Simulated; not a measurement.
# K3Cd2Sb4, PBE: a self-consistent calculation at fixed positions

Program: an electronic-structure code (development build), plane waves with its own PAW datasets. The cell is a known structure type with other elements put in, then strained and with its atoms displaced. It was generated, and needn't be a real material.

## Input

Lengths are in Å, energies in eV and positions fractional. Keys for the starting density, mixing and convergence are left out.

```yaml
crystal:
  lattice:
    - [0.061987, 4.59581, 0.071563]
    - [9.035717, -2.184341, -0.132104]
    - [3.030375, -0.067589, -7.131178]
  atoms:
    - { symbol: K, position: [0.137792, 0.288838, 0.413185] }
    - { symbol: K, position: [0.836105, 0.717994, 0.578051] }
    - { symbol: K, position: [0.967001, 0.001381, 0.981071] }
    - { symbol: Cd, position: [0.373643, 0.672007, 0.975618] }
    - { symbol: Cd, position: [0.646139, 0.348687, 0.013627] }
    - { symbol: Sb, position: [0.170472, 0.41802, 0.79893] }
    - { symbol: Sb, position: [0.781003, 0.582695, 0.194284] }
    - { symbol: Sb, position: [0.471957, 0.006732, 0.669993] }
    - { symbol: Sb, position: [0.467065, 0.999352, 0.317042] }
kpoints:
  mp_grid: { grid: [4, 2, 3], shift: [0.0, 0.0, 0.5] }
magnetization:
  spin_polarized: false
scf:
  occupations: { method: fermi_dirac, width: 0.0275 }
  lower_state_search: "off"
hamiltonian:
  pseudopotentials: { kind: paw }
  xc: pbe
basis:
  ecutwfc: 420
```

## Result

- Free energy: -47061.6150 eV per cell, -5229.0683 eV per atom (its zero depends on the PAW datasets)
- Energy extrapolated to zero smearing: -47061.6080 eV per cell
- Valence electrons: 127
- k-points at the start of the run: 14
- Spin: not polarised

Electrons near each atom are the smooth valence density's integral over a sphere (radii in Å: K 1.40, Cd 1.40, Sb 1.40). The spheres may overlap, only waves up to 11 Å⁻¹ are summed, and the values aren't ionic charges.

| Atom | Electrons |
|---|---|
| K 1 | 7.87 |
| K 2 | 7.86 |
| K 3 | 7.87 |
| Cd 4 | 18.79 |
| Cd 5 | 18.77 |
| Sb 6 | 13.12 |
| Sb 7 | 13.16 |
| Sb 8 | 13.10 |
| Sb 9 | 13.07 |

Long-wave Fourier components of the smooth valence density, as its integral over the cell times exp(-iG·r), in electrons:

| h k l | d, Å | Re | Im |
|---|---|---|---|
| 0 1 0 | 8.303 | -11.7 | 0.81 |
| 0 0 1 | 7.096 | 27.4 | 1.49 |
| 0 1 1 | 6.944 | -26.1 | 1.39 |
| 0 1 -1 | 4.565 | -26.6 | 1.13 |
| 1 0 0 | 4.468 | -22.1 | 0.15 |
| 0 2 1 | 4.444 | -15.5 | 1.26 |
| 1 -1 0 | 4.386 | -13.1 | -1.89 |
| 0 2 0 | 4.151 | 14.2 | 1.33 |
| 1 -1 -1 | 3.980 | 19.5 | 4.36 |
| 1 0 1 | 3.922 | 7.53 | 7.11 |
| 0 1 2 | 3.872 | 0.52 | 1.65 |
| 1 0 -1 | 3.655 | -24.2 | 1.93 |
| 1 1 0 | 3.599 | -11.0 | -9.05 |
| 1 1 1 | 3.569 | 33.0 | -1.60 |

This state isn't known to be the ground state.
